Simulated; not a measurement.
# Sb2Tm6Fe, r2SCAN: a self-consistent calculation at fixed positions

Program: an electronic-structure code (development build), plane waves with its own PAW datasets. The cell is a slab in vacuum. It was generated, and needn't be a real material.

## Input

Lengths are in Å, energies in eV and positions fractional. Keys for the starting density, mixing and convergence are left out.

```yaml
crystal:
  lattice:
    - [4.017993, 0.0, 0.0]
    - [-0.338426, 8.198659, 0.0]
    - [0.0, 0.0, 19.257549]
  atoms:
    - { symbol: Sb, position: [0.01942, 0.909811, 0.265031] }
    - { symbol: Sb, position: [0.08403, 0.386151, 0.150375] }
    - { symbol: Tm, position: [0.035261, 0.178392, 0.039712] }
    - { symbol: Tm, position: [0.986375, 0.330262, 0.308222] }
    - { symbol: Tm, position: [0.010252, 0.779635, 0.127729] }
    - { symbol: Tm, position: [0.501306, 0.547759, 0.041309] }
    - { symbol: Tm, position: [0.506931, 0.138108, 0.198052] }
    - { symbol: Tm, position: [0.53212, 0.566093, 0.247514] }
    - { symbol: Fe, position: [0.480899, 0.945184, 0.05621] }
kpoints:
  mp_grid: { grid: [5, 3, 1], shift: [0.5, 0.5, 0.0] }
magnetization:
  spin_polarized: false
scf:
  occupations: { method: fermi_dirac }
  lower_state_search: standard
hamiltonian:
  pseudopotentials: { kind: paw }
  xc: r2scan
basis:
  ecutwfc: 500
```

## Result

- Free energy: -95013.5953 eV per cell, -10557.0661 eV per atom (its zero depends on the PAW datasets)
- Energy extrapolated to zero smearing: -95012.6509 eV per cell
- Valence electrons: 184
- k-points at the start of the run: 8
- Spin: not polarised

Electrons near each atom are the smooth valence density's integral over a sphere (radii in Å: Sb 1.40, Tm 1.40, Fe 1.40). The spheres may overlap, only waves up to 11 Å⁻¹ are summed, and the values aren't ionic charges.

| Atom | Electrons |
|---|---|
| Sb 1 | 13.19 |
| Sb 2 | 13.50 |
| Tm 3 | 20.96 |
| Tm 4 | 20.92 |
| Tm 5 | 21.00 |
| Tm 6 | 20.85 |
| Tm 7 | 20.95 |
| Tm 8 | 20.94 |
| Fe 9 | 15.45 |

Long-wave Fourier components of the smooth valence density, as its integral over the cell times exp(-iG·r), in electrons:

| h k l | d, Å | Re | Im |
|---|---|---|---|
| 0 0 1 | 19.258 | 81.4 | -125 |
| 0 0 2 | 9.629 | -24.8 | -63.6 |
| 0 1 0 | 8.199 | -7.61 | -14.8 |
| 0 1 1 | 7.543 | -4.30 | 10.4 |
| 0 1 -1 | 7.543 | 16.5 | -5.58 |
| 0 0 3 | 6.419 | 13.0 | -5.15 |
| 0 1 2 | 6.242 | 20.0 | -4.41 |
| 0 1 -2 | 6.242 | -1.57 | 15.6 |
| 0 1 3 | 5.054 | -0.82 | -23.7 |
| 0 1 -3 | 5.054 | -18.4 | -5.21 |
| 0 0 4 | 4.814 | 31.0 | -42.2 |
| 0 1 4 | 4.152 | -7.77 | -3.22 |
| 0 1 -4 | 4.152 | -2.69 | -17.2 |
| 0 2 0 | 4.099 | 2.85 | -4.17 |

This state isn't known to be the ground state.
